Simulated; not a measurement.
# I, a composed functional: a self-consistent calculation at fixed positions

Program: an electronic-structure code (development build), plane waves with its own PAW datasets. The system is an isolated atom, molecule or cluster in a periodic box.

## Input

Lengths are in Å, energies in eV and positions fractional. Keys for the starting density, mixing and convergence are left out.

```yaml
crystal:
  lattice:
    - [9.774772, 0.0, 0.0]
    - [0.0, 11.270836, 0.0]
    - [0.0, 0.0, 8.485308]
  atoms:
    - { symbol: I, position: [0.598936, 0.947489, 0.647714] }
kpoints:
  mp_grid: { grid: [1, 1, 1], shift: [0.0, 0.0, 0.0] }
magnetization:
  spin_polarized: false
scf:
  occupations: { method: fermi_dirac, width: 0.0669 }
  lower_state_search: "off"
hamiltonian:
  pseudopotentials: { kind: paw }
  xc:
    exchange: { pbe: { weight: 1.0, kappa: 0.699, mu: 0.1733 } }
    correlation: pbe
basis:
  ecutwfc: 420
```

## Result

- Free energy: -7466.8402 eV per cell, -7466.8402 eV per atom (its zero depends on the PAW datasets)
- Energy extrapolated to zero smearing: -7466.7497 eV per cell
- Valence electrons: 17
- k-points at the start of the run: 1
- Spin: not polarised

Electrons near each atom are the smooth valence density's integral over a sphere (radii in Å: I 1.40). The spheres may overlap, only waves up to 11 Å⁻¹ are summed, and the values aren't ionic charges.

| Atom | Electrons |
|---|---|
| I 1 | 14.89 |

Long-wave Fourier components of the smooth valence density, as its integral over the cell times exp(-iG·r), in electrons:

| h k l | d, Å | Re | Im |
|---|---|---|---|
| 0 1 0 | 11.271 | 15.4 | 5.26 |
| 1 0 0 | 9.775 | -13.0 | 9.33 |
| 0 0 1 | 8.485 | -9.42 | 12.6 |
| 1 1 0 | 7.385 | -14.7 | 4.41 |
| 1 -1 0 | 7.385 | -8.90 | 12.5 |
| 0 1 1 | 6.779 | -12.4 | 8.48 |
| 0 1 -1 | 6.779 | -4.63 | -14.3 |
| 1 0 1 | 6.408 | 0.31 | -14.8 |
| 1 0 -1 | 6.408 | 14.2 | 4.48 |
| 0 2 0 | 5.635 | 11.3 | 8.77 |
| 1 1 1 | 5.570 | 4.90 | -13.4 |
| 1 1 -1 | 5.570 | 11.5 | 8.47 |
| 1 -1 1 | 5.570 | -4.33 | -13.6 |
| 1 -1 -1 | 5.570 | 14.3 | -0.33 |

This state isn't known to be the ground state.
